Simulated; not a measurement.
# Zn2Li2, HSE06: a self-consistent calculation at fixed positions

Program: an electronic-structure code (development build), plane waves with its own PAW datasets. The cell matches entry 1522318 of the Crystallography Open Database, at 0.997 times its volume per atom.

## Input

Lengths are in Å, energies in eV and positions fractional. Keys for the starting density, mixing and convergence are left out.

```yaml
crystal:
  lattice:
    - [0.0, 3.113432, 3.113432]
    - [3.113432, 0.0, 3.113432]
    - [3.113432, 3.113432, 0.0]
  atoms:
    - { symbol: Zn, position: [0.5, 0.5, 0.5] }
    - { symbol: Zn, position: [0.75, 0.75, 0.75] }
    - { symbol: Li, position: [0.0, 0.0, 0.0] }
    - { symbol: Li, position: [0.25, 0.25, 0.25] }
kpoints:
  mp_grid: { grid: [3, 3, 3], shift: [0, 0, 0] }
magnetization:
  spin_polarized: false
scf:
  occupations: { method: fermi_dirac }
hamiltonian:
  pseudopotentials: { kind: paw }
  xc: hse06
basis:
  ecutwfc: 420
```

## Result

The hybrid ran on the mesh above. Its free energy and density were then corrected to a 5×5×5 mesh, by adding the change that a PBE run showed between the two meshes.

- Free energy: -7048.1771 eV per cell, -1762.0443 eV per atom (its zero depends on the PAW datasets)
- Valence electrons: 30
- k-points at the start of the run: 4
- Spin: not polarised

Electrons near each atom are the smooth valence density's integral over a sphere (radii in Å: Zn 1.40, Li 1.40). The spheres may overlap, only waves up to 11 Å⁻¹ are summed, and the values aren't ionic charges.

| Atom | Electrons |
|---|---|
| Zn 1 | 11.16 |
| Zn 2 | 11.16 |
| Li 3 | 2.74 |
| Li 4 | 2.74 |

Long-wave Fourier components of the smooth valence density, as its integral over the cell times exp(-iG·r), in electrons:

| h k l | d, Å | Re | Im |
|---|---|---|---|
| 0 0 1 | 3.595 | -7.20 | 7.20 |
| 0 1 0 | 3.595 | -7.20 | 7.20 |
| 1 0 0 | 3.595 | -7.20 | 7.20 |
| 1 1 1 | 3.595 | -7.20 | -7.20 |
| 1 2 1 | 2.201 | 16.9 | 0.00 |
| 2 1 1 | 2.201 | 16.9 | 0.00 |
| 0 1 -1 | 2.201 | 16.9 | 0.00 |
| 1 0 -1 | 2.201 | 16.9 | 0.00 |
| 1 1 2 | 2.201 | 16.9 | 0.00 |
| 1 -1 0 | 2.201 | 16.9 | 0.00 |
| 0 1 2 | 1.877 | -4.62 | -4.62 |
| 0 2 1 | 1.877 | -4.62 | -4.62 |
| 1 0 2 | 1.877 | -4.62 | -4.62 |
| 1 1 -1 | 1.877 | -4.62 | 4.62 |

This state isn't known to be the ground state.
